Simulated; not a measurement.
# NClSr2, r2SCANh: a self-consistent calculation at fixed positions

Program: an electronic-structure code (development build), plane waves with its own PAW datasets. The cell matches entry 1528370 of the Crystallography Open Database, at 0.976 times its volume per atom.

## Input

Lengths are in Å, energies in eV and positions fractional. Keys for the starting density, mixing and convergence are left out.

```yaml
crystal:
  lattice:
    - [1.928373, 3.340034, 0.0]
    - [-1.928373, 3.340034, 0.0]
    - [0.0, -2.226689, 6.908839]
  atoms:
    - { symbol: "N", position: [0.5, 0.5, 0.5] }
    - { symbol: Cl, position: [0.0, 0.0, 0.0] }
    - { symbol: Sr, position: [0.2308, 0.2308, 0.6924] }
    - { symbol: Sr, position: [0.7692, 0.7692, 0.3076] }
kpoints:
  mp_grid: { grid: [3, 3, 2], shift: [0, 0, 0] }
magnetization:
  spin_polarized: false
scf:
  occupations: { method: fermi_dirac, width: 0.0848 }
hamiltonian:
  pseudopotentials: { kind: paw }
  xc: r2scanh
basis:
  ecutwfc: 500
```

## Result

The hybrid ran on the mesh above. Its free energy and density were then corrected to a 6×6×3 mesh, by adding the change that an r2SCAN run showed between the two meshes.

- Free energy: -8584.8431 eV per cell, -2146.2108 eV per atom (its zero depends on the PAW datasets)
- Valence electrons: 32
- k-points at the start of the run: 8
- Spin: not polarised

Electrons near each atom are the smooth valence density's integral over a sphere (radii in Å: N 1.02, Cl 1.28, Sr 1.40). The spheres may overlap, only waves up to 11 Å⁻¹ are summed, and the values aren't ionic charges.

| Atom | Electrons |
|---|---|
| N 1 | 4.75 |
| Cl 2 | 6.29 |
| Sr 3 | 8.14 |
| Sr 4 | 8.14 |

Long-wave Fourier components of the smooth valence density, as its integral over the cell times exp(-iG·r), in electrons:

| h k l | d, Å | Re | Im |
|---|---|---|---|
| 0 0 1 | 6.909 | -4.72 | 0.00 |
| 0 0 2 | 3.454 | 0.14 | 0.00 |
| 0 1 0 | 3.297 | 1.30 | 0.00 |
| 1 0 0 | 3.297 | 1.30 | 0.00 |
| 1 1 -1 | 3.297 | 1.30 | 0.00 |
| 0 1 -1 | 3.179 | -2.06 | 0.00 |
| 1 0 -1 | 3.179 | -2.06 | 0.00 |
| 1 1 0 | 3.179 | -2.06 | 0.00 |
| 0 1 1 | 2.807 | 14.3 | 0.00 |
| 1 0 1 | 2.807 | 14.3 | 0.00 |
| 1 1 -2 | 2.807 | 14.3 | 0.00 |
| 0 1 -2 | 2.601 | 4.10 | 0.00 |
| 1 0 -2 | 2.601 | 4.10 | 0.00 |
| 1 1 1 | 2.601 | 4.10 | 0.00 |

This state isn't known to be the ground state.
